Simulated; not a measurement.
# S2CuCr, a composed functional: a self-consistent calculation at fixed positions

Program: an electronic-structure code (development build), plane waves with its own PAW datasets. The cell matches entry 1525528 of the Crystallography Open Database, at 0.962 times its volume per atom.

## Input

Lengths are in Å, energies in eV and positions fractional. Keys for the starting density, mixing and convergence are left out.

```yaml
crystal:
  lattice:
    - [1.7189186, 0.99242126, 6.14967073]
    - [-1.7189186, 0.99242126, 6.14967073]
    - [0.0, -1.98483265, 6.14967073]
  atoms:
    - { symbol: S, position: [0.735, 0.735, 0.735] }
    - { symbol: S, position: [0.2579, 0.2579, 0.2579] }
    - { symbol: Cu, position: [0.8517, 0.8517, 0.8517], spin: 1.0 }
    - { symbol: Cr, position: [0.0, 0.0, 0.0], spin: -3.0 }
kpoints:
  mp_grid: { grid: [6, 6, 6], shift: [0.5, 0.5, 0.5] }
magnetization:
  spin_polarized: true
scf:
  occupations: { method: fermi_dirac, width: 0.0206 }
hamiltonian:
  pseudopotentials: { kind: paw }
  xc: { exchange: rpbe, correlation: pbe }
basis:
  ecutwfc: 420
```

## Result

- Free energy: -11825.6707 eV per cell, -2956.4177 eV per atom (its zero depends on the PAW datasets)
- Energy extrapolated to zero smearing: -11825.6707 eV per cell
- Valence electrons: 45
- k-points at the start of the run: 28
- Spin: collinear
- Total spin moment of the cell: about -3.0 μB

Electrons near each atom are the smooth valence density's integral over a sphere (radii in Å: S 1.32, Cu 1.40, Cr 1.40). The spheres may overlap, only waves up to 11 Å⁻¹ are summed, and the values aren't ionic charges. The spin moments are the program's own, from other spheres that don't overlap.

| Atom | Electrons | Spin moment, μB |
|---|---|---|
| S 1 | 5.60 | 0.05 |
| S 2 | 5.60 | 0.00 |
| Cu 3 | 18.71 | -0.02 |
| Cr 4 | 13.55 | -2.61 |

Long-wave Fourier components of the smooth valence density, as its integral over the cell times exp(-iG·r), in electrons:

| h k l | d, Å | Re | Im |
|---|---|---|---|
| 1 1 1 | 6.150 | -2.01 | 6.09 |
| 2 2 2 | 3.075 | 15.9 | -10.1 |
| 0 1 0 | 2.939 | 17.5 | 11.6 |
| 1 0 0 | 2.939 | 17.5 | 11.6 |
| 0 0 1 | 2.939 | 17.5 | 11.6 |
| 0 1 1 | 2.833 | 0.22 | 13.4 |
| 1 0 1 | 2.833 | 0.22 | 13.4 |
| 1 1 0 | 2.833 | 0.22 | 13.4 |
| 1 2 1 | 2.501 | 0.54 | -7.03 |
| 2 1 1 | 2.501 | 0.54 | -7.03 |
| 1 1 2 | 2.501 | 0.54 | -7.03 |
| 1 2 2 | 2.317 | 5.96 | -12.8 |
| 2 2 1 | 2.317 | 5.96 | -12.8 |
| 2 1 2 | 2.317 | 5.96 | -12.8 |

This state isn't known to be the ground state.
